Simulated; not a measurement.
# O, r2SCAN: a self-consistent calculation at fixed positions

Program: an electronic-structure code (development build), plane waves with its own PAW datasets. The system is an isolated atom, molecule or cluster in a periodic box.

## Input

Lengths are in Å, energies in eV and positions fractional. Keys for the starting density, mixing and convergence are left out.

```yaml
crystal:
  lattice:
    - [9.290169, 0.0, 0.0]
    - [0.0, 8.92061, 0.0]
    - [0.0, 0.0, 10.913988]
  atoms:
    - { symbol: O, position: [0.683494, 0.136697, 0.658117] }
kpoints:
  mp_grid: { grid: [1, 1, 1], shift: [0.0, 0.0, 0.0] }
magnetization:
  spin_polarized: false
scf:
  occupations: { method: fermi_dirac, width: 0.0765 }
  lower_state_search: "off"
hamiltonian:
  pseudopotentials: { kind: paw }
  xc: r2scan
basis:
  ecutwfc: 500
```

## Result

- Free energy: -560.5544 eV per cell, -560.5544 eV per atom (its zero depends on the PAW datasets)
- Energy extrapolated to zero smearing: -560.4084 eV per cell
- Valence electrons: 6
- k-points at the start of the run: 1
- Spin: not polarised

Electrons near each atom are the smooth valence density's integral over a sphere (radii in Å: O 0.95). The spheres may overlap, only waves up to 11 Å⁻¹ are summed, and the values aren't ionic charges.

| Atom | Electrons |
|---|---|
| O 1 | 5.02 |

Long-wave Fourier components of the smooth valence density, as its integral over the cell times exp(-iG·r), in electrons:

| h k l | d, Å | Re | Im |
|---|---|---|---|
| 0 0 1 | 10.914 | -3.18 | 4.88 |
| 1 0 0 | 9.290 | -2.34 | 5.26 |
| 0 1 0 | 8.921 | 3.75 | -4.35 |
| 1 0 1 | 7.074 | -3.05 | -4.69 |
| 1 0 -1 | 7.074 | 5.52 | -0.89 |
| 0 1 1 | 6.907 | 1.55 | 5.36 |
| 0 1 -1 | 6.907 | -5.53 | -0.75 |
| 1 1 0 | 6.434 | 2.36 | 4.99 |
| 1 -1 0 | 6.434 | -5.28 | 1.60 |
| 1 1 1 | 5.543 | -5.31 | -0.73 |
| 1 1 -1 | 5.543 | 2.82 | -4.57 |
| 1 -1 1 | 5.543 | 1.50 | -5.15 |
| 1 -1 -1 | 5.543 | 4.10 | 3.45 |
| 0 0 2 | 5.457 | -2.16 | -4.89 |

This state isn't known to be the ground state.
